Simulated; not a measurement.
# Hg2I2Se2, r2SCAN: a self-consistent calculation at fixed positions

Program: an electronic-structure code (development build), plane waves with its own PAW datasets. The cell is a known structure type with other elements put in, then strained and with its atoms displaced. It was generated, and needn't be a real material.

## Input

Lengths are in Å, energies in eV and positions fractional. Keys for the starting density, mixing and convergence are left out.

```yaml
crystal:
  lattice:
    - [6.392963, 0.002167, -0.000469]
    - [0.001485, 4.378063, 0.000594]
    - [-0.20835, 0.001142, 8.943521]
  atoms:
    - { symbol: Hg, position: [0.064711, 0.254078, 0.205504] }
    - { symbol: Hg, position: [0.952359, 0.752412, 0.798288] }
    - { symbol: I, position: [0.73847, 0.258792, 0.031308] }
    - { symbol: I, position: [0.249042, 0.748266, 0.977477] }
    - { symbol: Se, position: [0.347434, 0.249179, 0.361448] }
    - { symbol: Se, position: [0.646737, 0.742904, 0.631948] }
kpoints:
  mp_grid: { grid: [3, 4, 2], shift: [0.0, 0.0, 0.5] }
magnetization:
  spin_polarized: false
scf:
  occupations: { method: fermi_dirac }
  lower_state_search: "off"
hamiltonian:
  pseudopotentials: { kind: paw }
  xc: r2scan
basis:
  ecutwfc: 500
```

## Result

- Free energy: -53665.9645 eV per cell, -8944.3274 eV per atom (its zero depends on the PAW datasets)
- Energy extrapolated to zero smearing: -53665.8467 eV per cell
- Valence electrons: 106
- k-points at the start of the run: 12
- Spin: not polarised

Electrons near each atom are the smooth valence density's integral over a sphere (radii in Å: Hg 1.40, I 1.40, Se 1.40). The spheres may overlap, only waves up to 11 Å⁻¹ are summed, and the values aren't ionic charges.

| Atom | Electrons |
|---|---|
| Hg 1 | 18.77 |
| Hg 2 | 18.71 |
| I 3 | 15.13 |
| I 4 | 15.19 |
| Se 5 | 14.96 |
| Se 6 | 14.78 |

Long-wave Fourier components of the smooth valence density, as its integral over the cell times exp(-iG·r), in electrons:

| h k l | d, Å | Re | Im |
|---|---|---|---|
| 0 0 1 | 8.944 | 21.9 | -1.41 |
| 1 0 0 | 6.391 | 15.0 | -2.10 |
| 1 0 -1 | 5.258 | 42.2 | -1.26 |
| 1 0 1 | 5.143 | -4.30 | -0.05 |
| 0 0 2 | 4.472 | -5.09 | -0.86 |
| 0 1 0 | 4.378 | -1.53 | 0.01 |
| 0 1 1 | 3.933 | -52.0 | 0.33 |
| 0 1 -1 | 3.932 | 51.0 | -0.14 |
| 1 0 -2 | 3.705 | -43.2 | 0.13 |
| 1 0 2 | 3.624 | 0.75 | 3.31 |
| 1 1 0 | 3.613 | -5.91 | 0.32 |
| 1 -1 0 | 3.611 | 6.30 | -1.88 |
| 1 1 -1 | 3.365 | 45.0 | -0.35 |
| 1 -1 -1 | 3.364 | -45.8 | -1.36 |

This state isn't known to be the ground state.
